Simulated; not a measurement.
# Mg2In4S8, PBE: a self-consistent calculation at fixed positions

Program: an electronic-structure code (development build), plane waves with its own PAW datasets. The cell is strained, with displaced atoms. It was generated, and needn't be a real material.

## Input

Lengths are in Å, energies in eV and positions fractional. Keys for the starting density, mixing and convergence are left out.

```yaml
crystal:
  lattice:
    - [0.000361, 5.290297, 5.288876]
    - [5.290053, -0.000332, 5.289569]
    - [5.289621, 5.290558, 0.0001]
  atoms:
    - { symbol: Mg, position: [0.008653, 0.965539, 0.003278] }
    - { symbol: Mg, position: [0.241436, 0.268686, 0.231619] }
    - { symbol: In, position: [0.636191, 0.62148, 0.605902] }
    - { symbol: In, position: [0.131975, 0.592091, 0.661601] }
    - { symbol: In, position: [0.603277, 0.613034, 0.159373] }
    - { symbol: In, position: [0.634302, 0.108045, 0.65755] }
    - { symbol: S, position: [0.386621, 0.380058, 0.366135] }
    - { symbol: S, position: [0.402025, 0.838971, 0.878027] }
    - { symbol: S, position: [0.403066, 0.371506, 0.838636] }
    - { symbol: S, position: [0.871664, 0.42242, 0.881838] }
    - { symbol: S, position: [0.867387, 0.391837, 0.375918] }
    - { symbol: S, position: [0.878282, 0.823463, 0.864406] }
    - { symbol: S, position: [0.405221, 0.850012, 0.352955] }
    - { symbol: S, position: [0.866777, 0.82359, 0.426546] }
kpoints:
  mp_grid: { grid: [3, 3, 3], shift: [0.0, 0.0, 0.0] }
magnetization:
  spin_polarized: false
scf:
  occupations: { method: fermi_dirac }
  lower_state_search: "off"
hamiltonian:
  pseudopotentials: { kind: paw }
  xc: pbe
basis:
  ecutwfc: 420
```

## Result

- Free energy: -33463.2471 eV per cell, -2390.2319 eV per atom (its zero depends on the PAW datasets)
- Energy extrapolated to zero smearing: -33463.2468 eV per cell
- Valence electrons: 120
- k-points at the start of the run: 14
- Spin: not polarised

Electrons near each atom are the smooth valence density's integral over a sphere (radii in Å: Mg 1.40, In 1.40, S 1.32). The spheres may overlap, only waves up to 11 Å⁻¹ are summed, and the values aren't ionic charges.

| Atom | Electrons |
|---|---|
| Mg 1 | 8.90 |
| Mg 2 | 9.17 |
| In 3 | 11.66 |
| In 4 | 11.75 |
| In 5 | 11.78 |
| In 6 | 11.49 |
| S 7 | 5.44 |
| S 8 | 5.43 |
| S 9 | 5.57 |
| S 10 | 5.51 |
| S 11 | 5.50 |
| S 12 | 5.58 |
| S 13 | 5.50 |
| S 14 | 5.47 |

Long-wave Fourier components of the smooth valence density, as its integral over the cell times exp(-iG·r), in electrons:

| h k l | d, Å | Re | Im |
|---|---|---|---|
| 0 1 0 | 6.109 | -14.7 | 11.8 |
| 1 1 1 | 6.108 | -12.0 | -5.99 |
| 0 0 1 | 6.108 | -5.97 | 8.46 |
| 1 0 0 | 6.108 | -8.89 | 8.48 |
| 1 0 1 | 5.291 | 0.08 | -1.82 |
| 0 1 1 | 5.290 | 2.18 | 1.80 |
| 1 1 0 | 5.289 | -3.96 | 1.49 |
| 0 1 -1 | 3.741 | 15.5 | -1.83 |
| 1 -1 0 | 3.741 | 15.6 | 0.52 |
| 1 1 2 | 3.741 | 14.9 | -5.54 |
| 1 2 1 | 3.740 | 16.0 | 4.81 |
| 2 1 1 | 3.740 | 15.0 | 0.08 |
| 1 0 -1 | 3.740 | 16.1 | -7.14 |
| 1 -1 1 | 3.190 | 13.3 | -23.6 |

This state isn't known to be the ground state.
